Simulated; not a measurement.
# Ge2Cu, r2SCAN: a self-consistent calculation at fixed positions

Program: an electronic-structure code (development build), plane waves with its own PAW datasets. The cell is a known structure type with other elements put in, at an estimated volume. It was generated, and needn't be a real material.

## Input

Lengths are in Å, energies in eV and positions fractional. Keys for the starting density, mixing and convergence are left out.

```yaml
crystal:
  lattice:
    - [2.868201, 0.0, 0.0]
    - [0.0, 2.868201, 0.0]
    - [0.0, 0.0, 5.917818]
  atoms:
    - { symbol: Ge, position: [0.5, 0.5, 0.295] }
    - { symbol: Ge, position: [0.5, 0.5, 0.705] }
    - { symbol: Cu, position: [0.0, 0.0, 0.0] }
kpoints:
  mp_grid: { grid: [6, 6, 3], shift: [0.0, 0.0, 0.0] }
magnetization:
  spin_polarized: false
scf:
  occupations: { method: tetrahedron }
  lower_state_search: "off"
hamiltonian:
  pseudopotentials: { kind: paw }
  xc: r2scan
basis:
  ecutwfc: 500
```

## Result

- Free energy: -15236.0220 eV per cell, -5078.6740 eV per atom (its zero depends on the PAW datasets)
- Valence electrons: 47
- k-points at the start of the run: 20
- Spin: not polarised

Electrons near each atom are the smooth valence density's integral over a sphere (radii in Å: Ge 1.40, Cu 1.40). The spheres may overlap, only waves up to 11 Å⁻¹ are summed, and the values aren't ionic charges.

| Atom | Electrons |
|---|---|
| Ge 1 | 12.93 |
| Ge 2 | 12.93 |
| Cu 3 | 18.50 |

Long-wave Fourier components of the smooth valence density, as its integral over the cell times exp(-iG·r), in electrons:

| h k l | d, Å | Re | Im |
|---|---|---|---|
| 0 0 1 | 5.918 | 10.6 | 0.00 |
| 0 0 2 | 2.959 | -1.70 | 0.00 |
| 0 1 0 | 2.868 | -4.54 | 0.00 |
| 1 0 0 | 2.868 | -4.54 | 0.00 |
| 0 1 1 | 2.581 | 18.4 | 0.00 |
| 0 1 -1 | 2.581 | 18.4 | 0.00 |
| 1 0 1 | 2.581 | 18.4 | 0.00 |
| 1 0 -1 | 2.581 | 18.4 | 0.00 |
| 0 1 2 | 2.059 | 24.2 | 0.00 |
| 0 1 -2 | 2.059 | 24.2 | 0.00 |
| 1 0 2 | 2.059 | 24.2 | 0.00 |
| 1 0 -2 | 2.059 | 24.2 | 0.00 |
| 1 1 0 | 2.028 | 26.2 | 0.00 |
| 1 -1 0 | 2.028 | 26.2 | 0.00 |

This state isn't known to be the ground state.
